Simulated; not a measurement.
# Sb3CuHf2, PBE: a self-consistent calculation at fixed positions

Program: an electronic-structure code (development build), plane waves with its own PAW datasets. The cell matches entry 1526691 of the Crystallography Open Database, at 1.031 times its volume per atom.

## Input

Lengths are in Å, energies in eV and positions fractional. Keys for the starting density, mixing and convergence are left out.

```yaml
crystal:
  lattice:
    - [3.961508, 0.0, 0.0]
    - [0.0, 3.961508, 0.0]
    - [0.0, 0.0, 8.682163]
  atoms:
    - { symbol: Sb, position: [0.5, 0.5, 0.0] }
    - { symbol: Cu, position: [0.0, 0.0, 0.0] }
    - { symbol: Hf, position: [0.0, 0.5, 0.734] }
    - { symbol: Hf, position: [0.5, 0.0, 0.266] }
    - { symbol: Sb, position: [0.0, 0.5, 0.382] }
    - { symbol: Sb, position: [0.5, 0.0, 0.618] }
kpoints:
  mp_grid: { grid: [5, 5, 2], shift: [0.5, 0.5, 0.5] }
magnetization:
  spin_polarized: false
scf:
  occupations: { method: fermi_dirac }
  lower_state_search: "off"
hamiltonian:
  pseudopotentials: { kind: paw }
  xc: pbe
basis:
  ecutwfc: 420
```

## Result

- Free energy: -57523.4406 eV per cell, -9587.2401 eV per atom (its zero depends on the PAW datasets)
- Energy extrapolated to zero smearing: -57523.3862 eV per cell
- Valence electrons: 116
- k-points at the start of the run: 6
- Spin: not polarised

Electrons near each atom are the smooth valence density's integral over a sphere (radii in Å: Sb 1.40, Cu 1.40, Hf 1.40). The spheres may overlap, only waves up to 11 Å⁻¹ are summed, and the values aren't ionic charges.

| Atom | Electrons |
|---|---|
| Sb 1 | 13.18 |
| Cu 2 | 18.42 |
| Hf 3 | 23.86 |
| Hf 4 | 23.86 |
| Sb 5 | 13.22 |
| Sb 6 | 13.22 |

Long-wave Fourier components of the smooth valence density, as its integral over the cell times exp(-iG·r), in electrons:

| h k l | d, Å | Re | Im |
|---|---|---|---|
| 0 0 1 | 8.682 | 6.77 | 0.00 |
| 0 0 2 | 4.341 | -11.2 | 0.00 |
| 0 1 0 | 3.962 | 5.30 | 0.00 |
| 1 0 0 | 3.962 | 5.30 | 0.00 |
| 0 1 1 | 3.604 | 5.47 | -24.5 |
| 0 1 -1 | 3.604 | 5.47 | 24.5 |
| 1 0 1 | 3.604 | 5.47 | 24.5 |
| 1 0 -1 | 3.604 | 5.47 | -24.5 |
| 0 1 2 | 2.926 | 5.72 | -10.5 |
| 0 1 -2 | 2.926 | 5.72 | 10.5 |
| 1 0 2 | 2.926 | 5.72 | 10.5 |
| 1 0 -2 | 2.926 | 5.72 | -10.5 |
| 0 0 3 | 2.894 | 43.5 | 0.00 |
| 1 1 0 | 2.801 | -27.3 | 0.00 |

This state isn't known to be the ground state.
